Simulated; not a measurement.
# Fe4Tm2B4, PBE +U: a self-consistent calculation at fixed positions

Program: an electronic-structure code (development build), plane waves with its own PAW datasets. The cell is a known structure type with other elements put in, at an estimated volume. It was generated, and needn't be a real material.

## Input

Lengths are in Å, energies in eV and positions fractional. Keys for the starting density, mixing and convergence are left out.

```yaml
crystal:
  lattice:
    - [0.0, 3.48655471, 0.0]
    - [6.97310942, 0.0, 0.0]
    - [1.74327736, 1.74327736, -4.62748227]
  atoms:
    - { symbol: Fe, position: [0.75, 0.125, 0.5], spin: 4.0 }
    - { symbol: Fe, position: [0.75, 0.625, 0.5], spin: -4.0 }
    - { symbol: Fe, position: [0.25, 0.375, 0.5], spin: 4.0 }
    - { symbol: Fe, position: [0.25, 0.875, 0.5], spin: -4.0 }
    - { symbol: Tm, position: [0.0, 0.0, 0.0], spin: 2.0 }
    - { symbol: Tm, position: [0.0, 0.5, 0.0], spin: -2.0 }
    - { symbol: B, position: [0.375, 0.1875, 0.25] }
    - { symbol: B, position: [0.375, 0.6875, 0.25] }
    - { symbol: B, position: [0.625, 0.3125, 0.75] }
    - { symbol: B, position: [0.625, 0.8125, 0.75] }
kpoints:
  mp_grid: { grid: [6, 3, 4], shift: [0.0, 0.0, 0.0] }
magnetization:
  spin_polarized: true
scf:
  occupations: { method: tetrahedron }
hamiltonian:
  pseudopotentials: { kind: paw }
  xc: pbe
  hubbard:
    projectors: all-electron-ortho-atomic
    sites:
      - { species: Fe, l: d, u: 7.8, j: 0.68 }
      - { species: Tm, l: f, u: 3.42, j: 0.98 }
basis:
  ecutwfc: 420
```

## Result

- Free energy: -44351.6884 eV per cell, -4435.1688 eV per atom (its zero depends on the PAW datasets)
- Valence electrons: 122
- k-points at the start of the run: 38
- Spin: collinear
- Total spin moment of the cell: about 0.0 μB

Electrons near each atom are the smooth valence density's integral over a sphere (radii in Å: Fe 1.40, Tm 1.40, B 1.15). The spheres may overlap, only waves up to 11 Å⁻¹ are summed, and the values aren't ionic charges. The spin moments are the program's own, from other spheres that don't overlap.

| Atom | Electrons | Spin moment, μB |
|---|---|---|
| Fe 1 | 16.39 | 2.43 |
| Fe 2 | 16.39 | -2.43 |
| Fe 3 | 16.39 | 2.42 |
| Fe 4 | 16.39 | -2.42 |
| Tm 5 | 21.02 | 1.79 |
| Tm 6 | 21.02 | -1.79 |
| B 7 | 3.01 | -0.14 |
| B 8 | 3.01 | 0.14 |
| B 9 | 3.01 | -0.12 |
| B 10 | 3.01 | 0.12 |

Long-wave Fourier components of the smooth valence density, as its integral over the cell times exp(-iG·r), in electrons:

| h k l | d, Å | Re | Im |
|---|---|---|---|
| 0 0 1 | 4.628 | -16.7 | 0.00 |
| 0 2 1 | 3.263 | 28.4 | 0.00 |
| 1 0 0 | 3.263 | 28.4 | 0.00 |
| 1 0 1 | 3.263 | 28.4 | 0.00 |
| 0 2 0 | 3.263 | 28.1 | 0.00 |
| 1 2 1 | 2.465 | -9.05 | 0.00 |
| 1 -2 0 | 2.465 | -9.06 | 0.00 |
| 0 0 2 | 2.314 | 60.9 | 0.00 |
| 0 2 2 | 2.310 | 28.5 | -0.01 |
| 1 0 2 | 2.310 | 28.5 | 0.00 |
| 1 0 -1 | 2.310 | 28.5 | -0.01 |
| 0 2 -1 | 2.310 | 28.4 | -0.01 |
| 1 2 2 | 2.176 | 61.2 | 0.00 |
| 1 -2 -1 | 2.176 | 61.2 | 0.00 |

This state isn't known to be the ground state. An open f shell has many self-consistent states, and a run often ends in a higher one.
